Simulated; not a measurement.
# Co4As8Ce4P, PBE: a self-consistent calculation at fixed positions

Program: an electronic-structure code (development build), plane waves with its own PAW datasets. The cell is a crystal's, with a point defect. It was generated, and needn't be a real material.

## Input

Lengths are in Å, energies in eV and positions fractional. Keys for the starting density, mixing and convergence are left out.

```yaml
crystal:
  lattice:
    - [8.038797, 0.070211, -0.09504]
    - [0.035105, 4.017129, -0.067574]
    - [-0.122669, -0.174436, 10.510021]
  atoms:
    - { symbol: Co, position: [0.376351, 0.274344, 0.993139] }
    - { symbol: Co, position: [0.88371, 0.226329, 0.001271] }
    - { symbol: Co, position: [0.127507, 0.794081, 0.994948] }
    - { symbol: Co, position: [0.62369, 0.770141, 0.996424] }
    - { symbol: As, position: [0.119655, 0.28618, 0.17828] }
    - { symbol: As, position: [0.629565, 0.248506, 0.17453] }
    - { symbol: As, position: [0.379615, 0.766974, 0.826126] }
    - { symbol: As, position: [0.883222, 0.754589, 0.826493] }
    - { symbol: Ce, position: [0.114103, 0.29051, 0.728907] }
    - { symbol: Ce, position: [0.624943, 0.256676, 0.730871] }
    - { symbol: Ce, position: [0.352178, 0.758799, 0.271897] }
    - { symbol: Ce, position: [0.872917, 0.782021, 0.262807] }
    - { symbol: As, position: [0.383481, 0.240082, 0.505792] }
    - { symbol: As, position: [0.858164, 0.243493, 0.497109] }
    - { symbol: As, position: [0.130971, 0.756383, 0.48855] }
    - { symbol: As, position: [0.615593, 0.754725, 0.501783] }
    - { symbol: P, position: [0.408937, 0.671971, 0.600984] }
kpoints:
  mp_grid: { grid: [3, 5, 2], shift: [0.5, 0.5, 0.0] }
magnetization:
  spin_polarized: false
scf:
  occupations: { method: fermi_dirac }
  lower_state_search: "off"
hamiltonian:
  pseudopotentials: { kind: paw }
  xc: pbe
basis:
  ecutwfc: 420
```

## Result

- Free energy: -86415.9253 eV per cell, -5083.2897 eV per atom (its zero depends on the PAW datasets)
- Energy extrapolated to zero smearing: -86415.3836 eV per cell
- Valence electrons: 241
- k-points at the start of the run: 16
- Spin: not polarised

Electrons near each atom are the smooth valence density's integral over a sphere (radii in Å: Co 1.39, As 1.40, Ce 1.40, P 1.39). The spheres may overlap, only waves up to 11 Å⁻¹ are summed, and the values aren't ionic charges.

| Atom | Electrons |
|---|---|
| Co 1 | 16.21 |
| Co 2 | 16.29 |
| Co 3 | 16.28 |
| Co 4 | 16.23 |
| As 5 | 14.14 |
| As 6 | 14.05 |
| As 7 | 14.24 |
| As 8 | 14.15 |
| Ce 9 | 9.35 |
| Ce 10 | 9.42 |
| Ce 11 | 9.37 |
| Ce 12 | 9.36 |
| As 13 | 14.63 |
| As 14 | 13.97 |
| As 15 | 14.05 |
| As 16 | 14.48 |
| P 17 | 5.81 |

Long-wave Fourier components of the smooth valence density, as its integral over the cell times exp(-iG·r), in electrons:

| h k l | d, Å | Re | Im |
|---|---|---|---|
| 0 0 1 | 10.504 | 25.9 | 3.31 |
| 1 0 0 | 8.036 | -3.56 | -2.52 |
| 1 0 -1 | 6.455 | 4.64 | 6.04 |
| 1 0 1 | 6.313 | 6.67 | -3.51 |
| 0 0 2 | 5.252 | 50.1 | 0.31 |
| 1 0 -2 | 4.443 | -6.46 | -3.74 |
| 1 0 2 | 4.351 | -2.88 | 2.97 |
| 2 0 0 | 4.018 | 2.92 | 1.94 |
| 0 1 0 | 4.015 | 5.11 | 2.38 |
| 0 1 -1 | 3.792 | 20.8 | -0.90 |
| 2 0 -1 | 3.782 | 20.4 | -6.46 |
| 2 0 1 | 3.724 | -15.8 | 3.95 |
| 0 1 1 | 3.710 | -12.4 | -1.97 |
| 1 1 0 | 3.616 | 6.91 | 2.50 |

This state isn't known to be the ground state.
